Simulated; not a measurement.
# Ru2O4, PBE +U with spin-orbit coupling: a self-consistent calculation at fixed positions

Program: an electronic-structure code (development build), plane waves with its own PAW datasets. The cell matches entry 2101930 of the Crystallography Open Database, at 0.994 times its volume per atom.

## Input

Lengths are in Å, energies in eV and positions fractional. Keys for the starting density, mixing and convergence are left out.

```yaml
crystal:
  lattice:
    - [4.48362, 0.0, 0.0]
    - [0.0, 4.48362, 0.0]
    - [0.0, 0.0, 3.099857]
  atoms:
    - { symbol: Ru, position: [0.0, 0.0, 0.0], spin: 2, spin_axis: [0.0, 0.0, 1.0] }
    - { symbol: Ru, position: [0.5, 0.5, 0.5], spin: -2, spin_axis: [0.0, 0.0, 1.0] }
    - { symbol: O, position: [0.3056, 0.3056, 0.0] }
    - { symbol: O, position: [0.1944, 0.8056, 0.5] }
    - { symbol: O, position: [0.6944, 0.6944, 0.0] }
    - { symbol: O, position: [0.8056, 0.1944, 0.5] }
kpoints:
  mp_grid: { grid: [4, 4, 6], shift: [0.5, 0.5, 0.0] }
magnetization:
  noncollinear: true
  spin_orbit: true
scf:
  occupations: { method: cold, width: 0.0242 }
hamiltonian:
  pseudopotentials: { kind: paw_fr }
  xc: pbe
  hubbard:
    projectors: all-electron-ortho-atomic
    sites: [{ species: Ru, l: d, u_eff: 1.35 }]
basis:
  ecutwfc: 420
```

## Result

- Free energy: -14023.9798 eV per cell, -2337.3300 eV per atom (its zero depends on the PAW datasets)
- Energy extrapolated to zero smearing: -14023.9798 eV per cell
- Valence electrons: 56
- k-points at the start of the run: 12
- Spin: spinor wavefunctions
- Total spin moment of the cell: about (0.0, 0.0, 0.0) μB

Electrons near each atom are the smooth valence density's integral over a sphere (radii in Å: Ru 1.40, O 0.95). The spheres may overlap, only waves up to 11 Å⁻¹ are summed, and the values aren't ionic charges. The spin moments are the program's own, under a smooth weight round each atom that overlaps its neighbours', so an atom can show some of a neighbour's spin and they needn't add up to the total.

| Atom | Electrons | Spin moment (x, y, z), μB |
|---|---|---|
| Ru 1 | 15.89 | 0.00, 0.00, 0.24 |
| Ru 2 | 15.89 | 0.00, 0.00, -0.24 |
| O 3 | 5.74 | 0.00, 0.00, 0.00 |
| O 4 | 5.74 | 0.00, 0.00, 0.00 |
| O 5 | 5.74 | 0.00, 0.00, 0.00 |
| O 6 | 5.74 | 0.00, 0.00, 0.00 |

Eigenvalues of the Hubbard occupation matrices (spin and orbital together):

- Ru 1 4d: 0.39 0.40 0.43 0.43 0.56 0.66 0.76 0.81 0.96 0.97
- Ru 2 4d: 0.39 0.40 0.43 0.43 0.56 0.66 0.76 0.81 0.96 0.97

Long-wave Fourier components of the smooth valence density, as its integral over the cell times exp(-iG·r), in electrons:

| h k l | d, Å | Re | Im |
|---|---|---|---|
| 1 1 0 | 3.170 | 22.0 | 0.00 |
| 1 -1 0 | 3.170 | 22.0 | 0.00 |
| 0 1 1 | 2.550 | 10.8 | 0.00 |
| 0 1 -1 | 2.550 | 10.8 | 0.00 |
| 1 0 1 | 2.550 | 10.8 | 0.00 |
| 1 0 -1 | 2.550 | 10.8 | 0.00 |
| 0 2 0 | 2.242 | 3.26 | 0.00 |
| 2 0 0 | 2.242 | 3.26 | 0.00 |
| 1 1 1 | 2.216 | -11.9 | 0.00 |
| 1 1 -1 | 2.216 | -11.9 | 0.00 |
| 1 -1 1 | 2.216 | 11.9 | 0.00 |
| 1 -1 -1 | 2.216 | 11.9 | 0.00 |
| 1 2 0 | 2.005 | 7.37 | 0.00 |
| 1 -2 0 | 2.005 | -7.37 | 0.00 |

This state isn't known to be the ground state.
